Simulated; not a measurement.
# As4KClO6, r2SCAN with spin-orbit coupling: a self-consistent calculation at fixed positions

Program: an electronic-structure code (development build), plane waves with its own PAW datasets. The cell is strained, with displaced atoms. It was generated, and needn't be a real material.

## Input

Lengths are in Å, energies in eV and positions fractional. Keys for the starting density, mixing and convergence are left out.

```yaml
crystal:
  lattice:
    - [5.311609, 0.060468, -0.026124]
    - [-2.603437, 4.59582, 0.029925]
    - [-0.044234, 0.032969, 9.096798]
  atoms:
    - { symbol: As, position: [0.336512, 0.66921, 0.297744] }
    - { symbol: As, position: [0.671228, 0.317795, 0.298881] }
    - { symbol: As, position: [0.328201, 0.672858, 0.715224] }
    - { symbol: As, position: [0.668332, 0.33767, 0.705773] }
    - { symbol: K, position: [0.987848, 0.988079, 0.995246] }
    - { symbol: Cl, position: [0.965965, 0.988727, 0.493443] }
    - { symbol: O, position: [0.518046, 0.517296, 0.184215] }
    - { symbol: O, position: [0.985058, 0.484996, 0.185577] }
    - { symbol: O, position: [0.51735, 0.997222, 0.188486] }
    - { symbol: O, position: [0.510818, 0.519424, 0.81136] }
    - { symbol: O, position: [0.491107, 0.991411, 0.811305] }
    - { symbol: O, position: [0.99309, 0.502092, 0.809111] }
kpoints:
  mp_grid: { grid: [4, 4, 2], shift: [0.5, 0.0, 0.5] }
magnetization:
  noncollinear: true
  spin_orbit: true
scf:
  occupations: { method: fermi_dirac }
hamiltonian:
  pseudopotentials: { kind: paw_fr }
  xc: r2scan
basis:
  ecutwfc: 500
```

## Result

- Free energy: -25483.8302 eV per cell, -2123.6525 eV per atom (its zero depends on the PAW datasets)
- Energy extrapolated to zero smearing: -25483.8302 eV per cell
- Valence electrons: 112
- k-points at the start of the run: 16
- Spin: spinor wavefunctions, with every site's spin moment under 0.01 μB

Electrons near each atom are the smooth valence density's integral over a sphere (radii in Å: As 1.40, K 1.40, Cl 1.28, O 0.95). The spheres may overlap, only waves up to 11 Å⁻¹ are summed, and the values aren't ionic charges.

| Atom | Electrons |
|---|---|
| As 1 | 14.66 |
| As 2 | 14.87 |
| As 3 | 15.48 |
| As 4 | 14.87 |
| K 5 | 7.78 |
| Cl 6 | 6.16 |
| O 7 | 5.71 |
| O 8 | 5.74 |
| O 9 | 5.80 |
| O 10 | 5.83 |
| O 11 | 5.84 |
| O 12 | 5.85 |

Long-wave Fourier components of the smooth valence density, as its integral over the cell times exp(-iG·r), in electrons:

| h k l | d, Å | Re | Im |
|---|---|---|---|
| 0 0 1 | 9.096 | -0.39 | 0.47 |
| 1 0 0 | 4.651 | -22.5 | 3.81 |
| 0 1 0 | 4.625 | -21.6 | 2.05 |
| 1 -1 0 | 4.561 | -24.6 | 1.74 |
| 0 0 2 | 4.548 | -51.2 | 2.55 |
| 1 0 -1 | 4.150 | 1.94 | -0.60 |
| 0 1 1 | 4.135 | 1.69 | -0.06 |
| 1 0 1 | 4.133 | 5.59 | -0.37 |
| 0 1 -1 | 4.110 | 5.08 | 2.50 |
| 1 -1 -1 | 4.097 | 2.77 | -0.32 |
| 1 -1 1 | 4.057 | 6.33 | 0.37 |
| 1 0 -2 | 3.260 | 31.4 | 1.02 |
| 0 1 2 | 3.255 | 31.3 | 0.01 |
| 1 0 2 | 3.244 | 34.1 | 0.01 |

This state isn't known to be the ground state.
